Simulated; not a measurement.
# SrGe2Cd2, r2SCAN: a self-consistent calculation at fixed positions

Program: an electronic-structure code (development build), plane waves with its own PAW datasets. The cell is a slab in vacuum. It was generated, and needn't be a real material.

## Input

Lengths are in Å, energies in eV and positions fractional. Keys for the starting density, mixing and convergence are left out.

```yaml
crystal:
  lattice:
    - [4.619228, 0.0, 0.0]
    - [2.25992, -6.300822, 0.0]
    - [0.0, 0.0, 17.311826]
  atoms:
    - { symbol: Sr, position: [0.901281, 0.249314, 0.225414] }
    - { symbol: Ge, position: [0.342841, 0.314219, 0.065849] }
    - { symbol: Ge, position: [0.587712, 0.880695, 0.125228] }
    - { symbol: Cd, position: [0.763511, 0.462528, 0.029302] }
    - { symbol: Cd, position: [0.208759, 0.596275, 0.160579] }
kpoints:
  mp_grid: { grid: [4, 3, 1], shift: [0.5, 0.5, 0.0] }
magnetization:
  spin_polarized: false
scf:
  occupations: { method: fermi_dirac, width: 0.0933 }
  lower_state_search: "off"
hamiltonian:
  pseudopotentials: { kind: paw }
  xc: r2scan
basis:
  ecutwfc: 500
```

## Result

- Free energy: -28694.9780 eV per cell, -5738.9956 eV per atom (its zero depends on the PAW datasets)
- Energy extrapolated to zero smearing: -28694.9373 eV per cell
- Valence electrons: 78
- k-points at the start of the run: 6
- Spin: not polarised

Electrons near each atom are the smooth valence density's integral over a sphere (radii in Å: Sr 1.40, Ge 1.40, Cd 1.40). The spheres may overlap, only waves up to 11 Å⁻¹ are summed, and the values aren't ionic charges.

| Atom | Electrons |
|---|---|
| Sr 1 | 7.93 |
| Ge 2 | 12.95 |
| Ge 3 | 12.56 |
| Cd 4 | 18.76 |
| Cd 5 | 18.80 |

Long-wave Fourier components of the smooth valence density, as its integral over the cell times exp(-iG·r), in electrons:

| h k l | d, Å | Re | Im |
|---|---|---|---|
| 0 0 1 | 17.312 | 53.9 | -45.2 |
| 0 0 2 | 8.656 | 10.1 | -49.7 |
| 0 1 0 | 6.301 | -27.9 | -4.63 |
| 0 1 1 | 5.921 | -20.9 | 6.55 |
| 0 1 -1 | 5.921 | -24.6 | -15.5 |
| 0 0 3 | 5.771 | -10.9 | -25.0 |
| 0 1 2 | 5.094 | -7.53 | 4.47 |
| 0 1 -2 | 5.094 | -17.8 | -22.2 |
| 1 0 0 | 4.348 | -5.47 | 0.42 |
| 0 0 4 | 4.328 | -5.20 | -5.68 |
| 1 1 0 | 4.326 | -6.00 | 1.58 |
| 0 1 3 | 4.256 | -7.35 | -10.0 |
| 0 1 -3 | 4.256 | -7.70 | -26.4 |
| 1 0 1 | 4.217 | -14.5 | 4.18 |

This state isn't known to be the ground state.
